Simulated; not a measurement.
# CeB6Pd3ErSi, a composed functional: a self-consistent calculation at fixed positions

Program: an electronic-structure code (development build), plane waves with its own PAW datasets. The cell is a stack of two films. It was generated, and needn't be a real material.

## Input

Lengths are in Å, energies in eV and positions fractional. Keys for the starting density, mixing and convergence are left out.

```yaml
crystal:
  lattice:
    - [4.172876, 0.111684, -0.089391]
    - [0.111684, 4.438252, 0.156174]
    - [-0.187461, 0.327512, 9.210781]
  atoms:
    - { symbol: Ce, position: [0.149166, 0.131277, 0.29553] }
    - { symbol: B, position: [0.968011, 0.625718, 0.067463] }
    - { symbol: B, position: [0.35523, 0.621199, 0.077274] }
    - { symbol: B, position: [0.652608, 0.903041, 0.068423] }
    - { symbol: B, position: [0.627764, 0.312866, 0.063835] }
    - { symbol: B, position: [0.643664, 0.626427, 0.205695] }
    - { symbol: B, position: [0.6547, 0.633139, 0.376512] }
    - { symbol: Pd, position: [0.340743, 0.013469, 0.835008] }
    - { symbol: Pd, position: [0.859618, 0.004921, 0.586287] }
    - { symbol: Pd, position: [0.340561, 0.48165, 0.574306] }
    - { symbol: Er, position: [0.854875, 0.508093, 0.834216] }
    - { symbol: Si, position: [0.346025, 0.00054, 0.579463] }
kpoints:
  mp_grid: { grid: [4, 4, 2], shift: [0.0, 0.5, 0.5] }
magnetization:
  spin_polarized: false
scf:
  occupations: { method: fermi_dirac }
  lower_state_search: "off"
hamiltonian:
  pseudopotentials: { kind: paw }
  xc:
    exchange: { pbe: { weight: 1.0, kappa: 0.886, mu: 0.1505 } }
    correlation: { pbe: { weight: 1.0, beta: 0.0764 } }
basis:
  ecutwfc: 420
```

## Result

- Free energy: -40784.2331 eV per cell, -3398.6861 eV per atom (its zero depends on the PAW datasets)
- Energy extrapolated to zero smearing: -40783.8410 eV per cell
- Valence electrons: 110
- k-points at the start of the run: 16
- Spin: not polarised

Electrons near each atom are the smooth valence density's integral over a sphere (radii in Å: Ce 1.40, B 1.15, Pd 1.40, Er 1.40, Si 1.40). The spheres may overlap, only waves up to 11 Å⁻¹ are summed, and the values aren't ionic charges.

| Atom | Electrons |
|---|---|
| Ce 1 | 9.27 |
| B 2 | 3.26 |
| B 3 | 3.42 |
| B 4 | 3.19 |
| B 5 | 2.96 |
| B 6 | 3.52 |
| B 7 | 2.65 |
| Pd 8 | 17.28 |
| Pd 9 | 17.75 |
| Pd 10 | 17.58 |
| Er 11 | 20.09 |
| Si 12 | 5.09 |

Long-wave Fourier components of the smooth valence density, as its integral over the cell times exp(-iG·r), in electrons:

| h k l | d, Å | Re | Im |
|---|---|---|---|
| 0 0 1 | 9.187 | -7.97 | 31.4 |
| 0 0 2 | 4.593 | -1.48 | 0.17 |
| 0 1 0 | 4.425 | -0.80 | -2.62 |
| 1 0 0 | 4.166 | 3.08 | -1.52 |
| 0 1 1 | 4.104 | -5.68 | 2.31 |
| 0 1 -1 | 3.878 | -5.05 | 6.18 |
| 1 0 -1 | 3.859 | 2.15 | 3.84 |
| 1 0 1 | 3.732 | -3.49 | 7.84 |
| 0 1 2 | 3.309 | -0.70 | 0.32 |
| 1 0 -2 | 3.156 | -4.64 | -3.31 |
| 1 1 0 | 3.119 | -5.78 | -7.48 |
| 0 1 -2 | 3.078 | -3.53 | 3.97 |
| 0 0 3 | 3.062 | -23.0 | 22.7 |
| 1 0 2 | 3.020 | -3.90 | 3.49 |

This state isn't known to be the ground state.
